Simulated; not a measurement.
# V2O2, a composed functional: a self-consistent calculation at fixed positions

Program: an electronic-structure code (development build), plane waves with its own PAW datasets. The cell is strained, with displaced atoms. It was generated, and needn't be a real material.

## Input

Lengths are in Å, energies in eV and positions fractional. Keys for the starting density, mixing and convergence are left out.

```yaml
crystal:
  lattice:
    - [-2.052141, 3.969161, 1.966082]
    - [2.072207, -0.032977, 2.052102]
    - [2.056872, 1.995767, -0.017642]
  atoms:
    - { symbol: V, position: [0.016273, 0.028592, 0.967877], spin: 2.0 }
    - { symbol: V, position: [0.509805, 0.510122, 0.005949], spin: 2.0 }
    - { symbol: O, position: [0.246927, 0.733982, 0.507648], spin: 0.0 }
    - { symbol: O, position: [0.764584, 0.225086, 0.511575], spin: 0.0 }
kpoints:
  mp_grid: { grid: [4, 7, 7], shift: [0, 0, 0] }
magnetization:
  spin_polarized: true
scf:
  occupations: { method: fermi_dirac }
hamiltonian:
  pseudopotentials: { kind: paw }
  xc: { exchange: pbesol, correlation: pbesol, exx: { coeff: 0.057 } }
basis:
  ecutwfc: 420
```

## Result

- Free energy: -6897.2408 eV per cell, -1724.3102 eV per atom (its zero depends on the PAW datasets)
- Energy extrapolated to zero smearing: -6897.2183 eV per cell
- Valence electrons: 38
- k-points at the start of the run: 99
- Spin: collinear
- Total spin moment of the cell: about 0.1 μB

Electrons near each atom are the smooth valence density's integral over a sphere (radii in Å: V 1.40, O 0.95). The spheres may overlap, only waves up to 11 Å⁻¹ are summed, and the values aren't ionic charges. The spin moments are the program's own, from other spheres that don't overlap.

| Atom | Electrons | Spin moment, μB |
|---|---|---|
| V 1 | 13.41 | 1.64 |
| V 2 | 13.09 | -1.66 |
| O 3 | 5.90 | 0.01 |
| O 4 | 5.89 | 0.01 |

Long-wave Fourier components of the smooth valence density, as its integral over the cell times exp(-iG·r), in electrons:

| h k l | d, Å | Re | Im |
|---|---|---|---|
| 1 0 0 | 4.630 | 0.55 | -0.45 |
| 0 1 0 | 2.486 | 0.12 | -0.82 |
| 0 1 1 | 2.474 | -0.07 | 0.90 |
| 1 0 1 | 2.436 | -0.51 | 1.47 |
| 1 -1 0 | 2.382 | 6.68 | 1.80 |
| 0 0 1 | 2.358 | 6.37 | 1.60 |
| 1 1 1 | 2.330 | 6.32 | -1.92 |
| 2 0 0 | 2.315 | 6.29 | -1.72 |
| 1 -1 -1 | 2.059 | 18.2 | -1.16 |
| 1 1 0 | 2.039 | 17.7 | -1.81 |
| 2 0 1 | 1.998 | 17.4 | -1.73 |
| 2 -1 0 | 1.876 | -0.77 | 0.34 |
| 1 0 -1 | 1.875 | -0.49 | -1.49 |
| 2 1 1 | 1.831 | -0.47 | 0.21 |

This state isn't known to be the ground state.
